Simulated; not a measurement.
# Al2W2O8, r2SCAN: a self-consistent calculation at fixed positions

Program: an electronic-structure code (development build), plane waves with its own PAW datasets. The cell is strained, with displaced atoms. It was generated, and needn't be a real material.

## Input

Lengths are in Å, energies in eV and positions fractional. Keys for the starting density, mixing and convergence are left out.

```yaml
crystal:
  lattice:
    - [4.535963, 2.950763, -0.081617]
    - [4.483458, -2.867298, -0.06767]
    - [0.255148, 0.012762, -4.657658]
  atoms:
    - { symbol: Al, position: [0.253109, 0.26881, 0.494604] }
    - { symbol: Al, position: [0.744489, 0.74039, 0.488651] }
    - { symbol: W, position: [0.767301, 0.239629, 0.993136] }
    - { symbol: W, position: [0.226921, 0.777549, 0.990914] }
    - { symbol: O, position: [0.409407, 0.884271, 0.707869] }
    - { symbol: O, position: [0.085701, 0.604451, 0.289374] }
    - { symbol: O, position: [0.617857, 0.096918, 0.297201] }
    - { symbol: O, position: [0.919563, 0.3883, 0.697385] }
    - { symbol: O, position: [0.104053, 0.114303, 0.218195] }
    - { symbol: O, position: [0.885128, 0.891883, 0.802869] }
    - { symbol: O, position: [0.397222, 0.405871, 0.793685] }
    - { symbol: O, position: [0.604584, 0.592385, 0.180016] }
kpoints:
  mp_grid: { grid: [4, 4, 4], shift: [0.5, 0.5, 0.5] }
magnetization:
  spin_polarized: false
scf:
  occupations: { method: fermi_dirac }
  lower_state_search: "off"
hamiltonian:
  pseudopotentials: { kind: paw }
  xc: r2scan
basis:
  ecutwfc: 500
```

## Result

- Free energy: -26434.8882 eV per cell, -2202.9073 eV per atom (its zero depends on the PAW datasets)
- Energy extrapolated to zero smearing: -26434.8875 eV per cell
- Valence electrons: 82
- k-points at the start of the run: 32
- Spin: not polarised

Electrons near each atom are the smooth valence density's integral over a sphere (radii in Å: Al 1.40, W 1.40, O 0.95). The spheres may overlap, only waves up to 11 Å⁻¹ are summed, and the values aren't ionic charges.

| Atom | Electrons |
|---|---|
| Al 1 | 3.36 |
| Al 2 | 3.31 |
| W 3 | 13.47 |
| W 4 | 13.42 |
| O 5 | 5.92 |
| O 6 | 5.92 |
| O 7 | 5.90 |
| O 8 | 5.93 |
| O 9 | 5.84 |
| O 10 | 5.87 |
| O 11 | 5.81 |
| O 12 | 5.84 |

Long-wave Fourier components of the smooth valence density, as the integral over the cell of the density times exp(-iG·r), in electrons:

| h k l | d, Å | Re | Im |
|---|---|---|---|
| 1 0 0 | 4.926 | 3.20 | 0.96 |
| 0 1 0 | 4.846 | 1.51 | -0.05 |
| 0 0 1 | 4.653 | 18.2 | 0.89 |
| 1 1 0 | 4.498 | 16.3 | -0.55 |
| 1 0 1 | 3.457 | 1.88 | -0.48 |
| 0 1 1 | 3.416 | 0.32 | 0.71 |
| 1 1 1 | 3.356 | 20.2 | 0.14 |
| 1 0 -1 | 3.313 | 0.31 | 1.52 |
| 0 1 -1 | 3.299 | 2.20 | 1.09 |
| 1 1 -1 | 3.125 | 18.9 | -1.10 |
| 1 -1 0 | 2.909 | -12.5 | 1.10 |
| 2 1 0 | 2.685 | -1.62 | 0.08 |
| 1 2 0 | 2.646 | 0.42 | -0.07 |
| 1 -1 1 | 2.471 | -3.52 | -1.55 |

This state isn't known to be the ground state.
